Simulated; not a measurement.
# CdAs, revPBE: a self-consistent calculation at fixed positions

Program: an electronic-structure code (development build), plane waves with its own PAW datasets. The cell is a known structure type with other elements put in, at an estimated volume. It was generated, and needn't be a real material.

## Input

Lengths are in Å, energies in eV and positions fractional. Keys for the starting density, mixing and convergence are left out.

```yaml
crystal:
  lattice:
    - [0.0, 2.882371, 2.882371]
    - [2.882371, 0.0, 2.882371]
    - [2.882371, 2.882371, 0.0]
  atoms:
    - { symbol: Cd, position: [0.0, 0.0, 0.0] }
    - { symbol: As, position: [0.5, 0.5, 0.5] }
kpoints:
  mp_grid: { grid: [5, 5, 5], shift: [0.0, 0.0, 0.0] }
magnetization:
  spin_polarized: false
scf:
  occupations: { method: fermi_dirac }
  lower_state_search: "off"
hamiltonian:
  pseudopotentials: { kind: paw }
  xc: revpbe
basis:
  ecutwfc: 420
```

## Result

- Free energy: -13120.4368 eV per cell, -6560.2184 eV per atom (its zero depends on the PAW datasets)
- Energy extrapolated to zero smearing: -13120.4221 eV per cell
- Valence electrons: 35
- k-points at the start of the run: 10
- Spin: not polarised

Electrons near each atom are the smooth valence density's integral over a sphere (radii in Å: Cd 1.40, As 1.40). The spheres may overlap, only waves up to 11 Å⁻¹ are summed, and the values aren't ionic charges.

| Atom | Electrons |
|---|---|
| Cd 1 | 18.64 |
| As 2 | 13.83 |

Long-wave Fourier components of the smooth valence density, as its integral over the cell times exp(-iG·r), in electrons:

| h k l | d, Å | Re | Im |
|---|---|---|---|
| 0 1 0 | 3.328 | 3.64 | 0.00 |
| 1 0 0 | 3.328 | 3.64 | 0.00 |
| 0 0 1 | 3.328 | 3.64 | 0.00 |
| 1 1 1 | 3.328 | 3.64 | 0.00 |
| 0 1 1 | 2.882 | 22.8 | 0.00 |
| 1 0 1 | 2.882 | 22.8 | 0.00 |
| 1 1 0 | 2.882 | 22.8 | 0.00 |
| 0 1 -1 | 2.038 | 16.7 | 0.00 |
| 1 0 -1 | 2.038 | 16.7 | 0.00 |
| 1 1 2 | 2.038 | 16.7 | 0.00 |
| 1 2 1 | 2.038 | 16.7 | 0.00 |
| 1 -1 0 | 2.038 | 16.7 | 0.00 |
| 2 1 1 | 2.038 | 16.7 | 0.00 |
| 0 1 2 | 1.738 | 1.51 | 0.00 |

This state isn't known to be the ground state.
